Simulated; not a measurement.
# NdS2Rb, PBE: a self-consistent calculation at fixed positions

Program: an electronic-structure code (development build), plane waves with its own PAW datasets. The cell is strained, with displaced atoms. It was generated, and needn't be a real material.

## Input

Lengths are in Å, energies in eV and positions fractional. Keys for the starting density, mixing and convergence are left out.

```yaml
crystal:
  lattice:
    - [2.077167, 3.589265, -0.002644]
    - [-2.069346, 3.584749, -0.007545]
    - [-2.063034, 1.182704, 7.545679]
  atoms:
    - { symbol: Nd, position: [0.496875, 0.019447, 0.516694] }
    - { symbol: S, position: [0.12998, 0.568063, 0.71134] }
    - { symbol: S, position: [0.666745, 0.525038, 0.300121] }
    - { symbol: Rb, position: [0.970778, 0.005279, 0.984973] }
kpoints:
  mp_grid: { grid: [5, 5, 3], shift: [0.0, 0.0, 0.0] }
magnetization:
  spin_polarized: false
scf:
  occupations: { method: fermi_dirac }
  lower_state_search: "off"
hamiltonian:
  pseudopotentials: { kind: paw }
  xc: pbe
basis:
  ecutwfc: 420
```

## Result

- Free energy: -12407.5964 eV per cell, -3101.8991 eV per atom (its zero depends on the PAW datasets)
- Energy extrapolated to zero smearing: -12407.2767 eV per cell
- Valence electrons: 35
- k-points at the start of the run: 38
- Spin: not polarised

Electrons near each atom are the smooth valence density's integral over a sphere (radii in Å: Nd 1.40, S 1.32, Rb 1.40). The spheres may overlap, only waves up to 11 Å⁻¹ are summed, and the values aren't ionic charges.

| Atom | Electrons |
|---|---|
| Nd 1 | 11.55 |
| S 2 | 5.45 |
| S 3 | 5.33 |
| Rb 4 | 7.50 |

Long-wave Fourier components of the smooth valence density, as its integral over the cell times exp(-iG·r), in electrons:

| h k l | d, Å | Re | Im |
|---|---|---|---|
| 0 0 1 | 7.550 | -7.32 | 2.05 |
| 0 0 2 | 3.775 | 7.07 | -0.29 |
| 1 0 0 | 3.549 | -2.19 | 1.28 |
| 1 1 0 | 3.544 | -2.67 | 1.65 |
| 0 1 1 | 3.541 | -1.64 | 1.72 |
| 1 0 -1 | 3.425 | 7.33 | -2.74 |
| 0 1 0 | 3.423 | 6.14 | 0.81 |
| 1 1 1 | 3.417 | 6.08 | -2.36 |
| 1 0 1 | 3.035 | 14.9 | 3.50 |
| 1 1 -1 | 3.034 | 15.8 | 2.26 |
| 0 1 2 | 3.025 | 15.1 | -3.31 |
| 0 1 -1 | 2.817 | -0.35 | -0.87 |
| 1 0 -2 | 2.814 | -0.55 | 0.00 |
| 1 1 2 | 2.808 | 0.23 | 3.81 |

This state isn't known to be the ground state.
